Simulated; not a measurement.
# Sm2Os4, r2SCAN: a self-consistent calculation at fixed positions

Program: an electronic-structure code (development build), plane waves with its own PAW datasets. The cell is a known structure type with other elements put in, then strained and with its atoms displaced. It was generated, and needn't be a real material.

## Input

Lengths are in Å, energies in eV and positions fractional. Keys for the starting density, mixing and convergence are left out.

```yaml
crystal:
  lattice:
    - [0.047842, 3.805926, 3.657178]
    - [3.782674, 0.026308, 3.678712]
    - [3.872965, 3.917751, -0.063983]
  atoms:
    - { symbol: Sm, position: [0.003963, 0.984081, 0.004867] }
    - { symbol: Sm, position: [0.217805, 0.24378, 0.250707] }
    - { symbol: Os, position: [0.612527, 0.610444, 0.573929] }
    - { symbol: Os, position: [0.092867, 0.637344, 0.604235] }
    - { symbol: Os, position: [0.622823, 0.646687, 0.101996] }
    - { symbol: Os, position: [0.607895, 0.107381, 0.635922] }
kpoints:
  mp_grid: { grid: [4, 4, 4], shift: [0.0, 0.0, 0.0] }
magnetization:
  spin_polarized: false
scf:
  occupations: { method: fermi_dirac }
  lower_state_search: standard
hamiltonian:
  pseudopotentials: { kind: paw }
  xc: r2scan
basis:
  ecutwfc: 500
```

## Result

- Free energy: -62097.3502 eV per cell, -10349.5584 eV per atom (its zero depends on the PAW datasets)
- Energy extrapolated to zero smearing: -62097.1342 eV per cell
- Valence electrons: 96
- k-points at the start of the run: 36
- Spin: not polarised

Electrons near each atom are the smooth valence density's integral over a sphere (radii in Å: Sm 1.40, Os 1.40). The spheres may overlap, only waves up to 11 Å⁻¹ are summed, and the values aren't ionic charges.

| Atom | Electrons |
|---|---|
| Sm 1 | 13.88 |
| Sm 2 | 13.89 |
| Os 3 | 15.12 |
| Os 4 | 15.09 |
| Os 5 | 15.12 |
| Os 6 | 15.12 |

Long-wave Fourier components of the smooth valence density, as its integral over the cell times exp(-iG·r), in electrons:

| h k l | d, Å | Re | Im |
|---|---|---|---|
| 0 0 1 | 4.469 | -7.23 | 2.75 |
| 1 1 1 | 4.368 | -9.34 | -5.60 |
| 0 1 0 | 4.332 | -3.04 | 8.59 |
| 1 0 0 | 4.299 | -3.26 | 5.55 |
| 1 0 1 | 3.846 | -0.45 | -2.57 |
| 0 1 1 | 3.802 | 4.50 | 1.33 |
| 1 1 0 | 3.699 | -2.96 | -1.84 |
| 1 1 2 | 2.754 | 17.6 | -1.78 |
| 0 1 -1 | 2.696 | 15.3 | -1.35 |
| 1 0 -1 | 2.666 | 14.6 | 1.56 |
| 1 -1 0 | 2.657 | 15.1 | -0.81 |
| 1 2 1 | 2.637 | 15.9 | -2.84 |
| 2 1 1 | 2.637 | 16.0 | -2.19 |
| 1 0 2 | 2.349 | 11.5 | 16.7 |

This state isn't known to be the ground state.
